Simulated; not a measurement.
# Pb3Th, PBE: a self-consistent calculation at fixed positions

Program: an electronic-structure code (development build), plane waves with its own PAW datasets. The cell is a known structure type with other elements put in, at an estimated volume. It was generated, and needn't be a real material.

## Input

Lengths are in Å, energies in eV and positions fractional. Keys for the starting density, mixing and convergence are left out.

```yaml
crystal:
  lattice:
    - [4.855105, 0.0, 0.0]
    - [0.0, 4.855105, 0.0]
    - [0.0, 0.0, 4.855105]
  atoms:
    - { symbol: Pb, position: [0.0, 0.5, 0.5] }
    - { symbol: Pb, position: [0.5, 0.0, 0.5] }
    - { symbol: Pb, position: [0.5, 0.5, 0.0] }
    - { symbol: Th, position: [0.0, 0.0, 0.0] }
kpoints:
  mp_grid: { grid: [4, 4, 4], shift: [0.5, 0.5, 0.5] }
magnetization:
  spin_polarized: false
scf:
  occupations: { method: fermi_dirac }
  lower_state_search: "off"
hamiltonian:
  pseudopotentials: { kind: paw }
  xc: pbe
basis:
  ecutwfc: 420
```

## Result

- Free energy: -48953.8975 eV per cell, -12238.4744 eV per atom (its zero depends on the PAW datasets)
- Energy extrapolated to zero smearing: -48953.8484 eV per cell
- Valence electrons: 54
- k-points at the start of the run: 4
- Spin: not polarised

Electrons near each atom are the smooth valence density's integral over a sphere (radii in Å: Pb 1.40, Th 1.40). The spheres may overlap, only waves up to 11 Å⁻¹ are summed, and the values aren't ionic charges.

| Atom | Electrons |
|---|---|
| Pb 1 | 12.10 |
| Pb 2 | 12.10 |
| Pb 3 | 12.10 |
| Th 4 | 8.52 |

Long-wave Fourier components of the smooth valence density, as its integral over the cell times exp(-iG·r), in electrons:

| h k l | d, Å | Re | Im |
|---|---|---|---|
| 0 0 1 | 4.855 | -3.27 | 0.00 |
| 0 1 0 | 4.855 | -3.27 | 0.00 |
| 1 0 0 | 4.855 | -3.27 | 0.00 |
| 0 1 1 | 3.433 | -3.76 | 0.00 |
| 0 1 -1 | 3.433 | -3.76 | 0.00 |
| 1 0 1 | 3.433 | -3.76 | 0.00 |
| 1 0 -1 | 3.433 | -3.76 | 0.00 |
| 1 1 0 | 3.433 | -3.76 | 0.00 |
| 1 -1 0 | 3.433 | -3.76 | 0.00 |
| 1 1 1 | 2.803 | 24.0 | 0.00 |
| 1 1 -1 | 2.803 | 24.0 | 0.00 |
| 1 -1 1 | 2.803 | 24.0 | 0.00 |
| 1 -1 -1 | 2.803 | 24.0 | 0.00 |
| 0 0 2 | 2.428 | 19.5 | 0.00 |

This state isn't known to be the ground state.
